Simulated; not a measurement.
# Cu5Al5, a composed functional: a self-consistent calculation at fixed positions

Program: an electronic-structure code (development build), plane waves with its own PAW datasets. The cell is strained, with displaced atoms. It was generated, and needn't be a real material.

## Input

Lengths are in Å, energies in eV and positions fractional. Keys for the starting density, mixing and convergence are left out.

```yaml
crystal:
  lattice:
    - [0.001224, 4.169219, 0.008937]
    - [2.052831, -2.096326, -5.732148]
    - [-6.137544, 2.08281, -0.053555]
  atoms:
    - { symbol: Cu, position: [0.003578, 0.99231, 0.008901] }
    - { symbol: Cu, position: [0.210663, 0.23105, 0.75353] }
    - { symbol: Cu, position: [0.774031, 0.751891, 0.278224] }
    - { symbol: Cu, position: [0.105828, 0.762686, 0.546929] }
    - { symbol: Cu, position: [0.869308, 0.215775, 0.431653] }
    - { symbol: Al, position: [0.504944, 0.508071, 0.527884] }
    - { symbol: Al, position: [0.122527, 0.450879, 0.132804] }
    - { symbol: Al, position: [0.842787, 0.556796, 0.845585] }
    - { symbol: Al, position: [0.389179, 0.000735, 0.230124] }
    - { symbol: Al, position: [0.614713, 0.005757, 0.765044] }
kpoints:
  mp_grid: { grid: [5, 3, 3], shift: [0.0, 0.0, 0.5] }
magnetization:
  spin_polarized: false
scf:
  occupations: { method: fermi_dirac }
  lower_state_search: "off"
hamiltonian:
  pseudopotentials: { kind: paw }
  xc: { exchange: r2scan, correlation: pbe }
basis:
  ecutwfc: 500
```

## Result

- Free energy: -35856.2008 eV per cell, -3585.6201 eV per atom (its zero depends on the PAW datasets)
- Energy extrapolated to zero smearing: -35856.1615 eV per cell
- Valence electrons: 110
- k-points at the start of the run: 23
- Spin: not polarised

Electrons near each atom are the smooth valence density's integral over a sphere (radii in Å: Cu 1.40, Al 1.40). The spheres may overlap, only waves up to 11 Å⁻¹ are summed, and the values aren't ionic charges.

| Atom | Electrons |
|---|---|
| Cu 1 | 18.92 |
| Cu 2 | 18.85 |
| Cu 3 | 18.82 |
| Cu 4 | 18.77 |
| Cu 5 | 18.70 |
| Al 6 | 2.24 |
| Al 7 | 2.16 |
| Al 8 | 2.13 |
| Al 9 | 2.19 |
| Al 10 | 2.16 |

Long-wave Fourier components of the smooth valence density, as its integral over the cell times exp(-iG·r), in electrons:

| h k l | d, Å | Re | Im |
|---|---|---|---|
| 0 0 1 | 5.798 | -17.0 | -2.41 |
| 0 1 0 | 5.747 | 23.2 | 1.42 |
| 0 1 -1 | 4.981 | -8.61 | -3.15 |
| 1 -1 1 | 3.849 | 33.8 | 1.08 |
| 1 0 0 | 3.843 | 44.6 | 2.02 |
| 1 -1 0 | 3.599 | 28.0 | -1.59 |
| 1 0 1 | 3.587 | 31.1 | -5.12 |
| 0 1 1 | 3.541 | 31.0 | -3.90 |
| 0 1 -2 | 3.017 | 0.08 | 3.86 |
| 0 2 -1 | 2.996 | 41.6 | 3.86 |
| 1 0 -1 | 2.921 | -38.9 | -3.99 |
| 1 -1 2 | 2.920 | -38.8 | -0.93 |
| 1 -2 1 | 2.913 | 5.06 | 1.97 |
| 1 1 0 | 2.902 | 7.93 | 0.72 |

This state isn't known to be the ground state.
